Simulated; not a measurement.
# Cu4Ag4S4, r2SCAN +U: a self-consistent calculation at fixed positions

Program: an electronic-structure code (development build), plane waves with its own PAW datasets. The cell matches entry 9011275 of the Crystallography Open Database, at 0.976 times its volume per atom.

## Input

Lengths are in Å, energies in eV and positions fractional. Keys for the starting density, mixing and convergence are left out.

```yaml
crystal:
  lattice:
    - [4.02632677, 0.0, 0.0]
    - [0.0, 6.56373596, 0.0]
    - [0.0, 0.0, -7.90286903]
  atoms:
    - { symbol: Cu, position: [0.0, 0.4328, 0.7514] }
    - { symbol: Cu, position: [0.5, 0.9328, 0.7514] }
    - { symbol: Cu, position: [0.0, 0.5672, 0.2514] }
    - { symbol: Cu, position: [0.5, 0.0672, 0.2514] }
    - { symbol: Ag, position: [0.0, 0.995, 0.5] }
    - { symbol: Ag, position: [0.5, 0.495, 0.5] }
    - { symbol: Ag, position: [0.0, 0.005, 0.0] }
    - { symbol: Ag, position: [0.5, 0.505, 0.0] }
    - { symbol: S, position: [0.0, 0.7859, 0.7516] }
    - { symbol: S, position: [0.5, 0.2859, 0.7516] }
    - { symbol: S, position: [0.0, 0.2141, 0.2516] }
    - { symbol: S, position: [0.5, 0.7141, 0.2516] }
kpoints:
  mp_grid: { grid: [5, 3, 3], shift: [0.0, 0.0, 0.5] }
magnetization:
  spin_polarized: true
scf:
  occupations: { method: fermi_dirac }
hamiltonian:
  pseudopotentials: { kind: paw }
  xc: r2scan
  hubbard:
    projectors: all-electron-ortho-atomic
    sites: [{ species: Cu, l: d, u_eff: 6.2 }]
basis:
  ecutwfc: 500
```

## Result

- Free energy: -60564.1002 eV per cell, -5047.0083 eV per atom (its zero depends on the PAW datasets)
- Energy extrapolated to zero smearing: -60564.1001 eV per cell
- Valence electrons: 176
- k-points at the start of the run: 12
- Spin: collinear, with every site's spin moment under 0.01 μB

Electrons near each atom are the smooth valence density's integral over a sphere (radii in Å: Cu 1.40, Ag 1.40, S 1.32). The spheres may overlap, only waves up to 11 Å⁻¹ are summed, and the values aren't ionic charges.

| Atom | Electrons |
|---|---|
| Cu 1 | 18.83 |
| Cu 2 | 18.83 |
| Cu 3 | 18.83 |
| Cu 4 | 18.83 |
| Ag 5 | 18.04 |
| Ag 6 | 18.04 |
| Ag 7 | 18.04 |
| Ag 8 | 18.04 |
| S 9 | 5.60 |
| S 10 | 5.60 |
| S 11 | 5.60 |
| S 12 | 5.60 |

Long-wave Fourier components of the smooth valence density, as the integral over the cell of the density times exp(-iG·r), in electrons:

| h k l | d, Å | Re | Im |
|---|---|---|---|
| 0 0 2 | 3.951 | -20.4 | 1.43 |
| 1 1 0 | 3.432 | 1.67 | 0.00 |
| 1 -1 0 | 3.432 | 1.67 | 0.00 |
| 0 2 0 | 3.282 | 83.0 | 0.00 |
| 1 1 1 | 3.148 | 13.5 | -1.74 |
| 1 1 -1 | 3.148 | -13.5 | -1.74 |
| 1 -1 1 | 3.148 | -13.5 | 1.74 |
| 1 -1 -1 | 3.148 | 13.5 | 1.74 |
| 0 2 1 | 3.031 | -48.6 | -2.76 |
| 0 2 -1 | 3.031 | 48.6 | -2.76 |
| 1 1 2 | 2.591 | 92.9 | -0.85 |
| 1 1 -2 | 2.591 | 92.9 | 0.85 |
| 1 -1 2 | 2.591 | 92.9 | -0.85 |
| 1 -1 -2 | 2.591 | 92.9 | 0.85 |

This state isn't known to be the ground state.
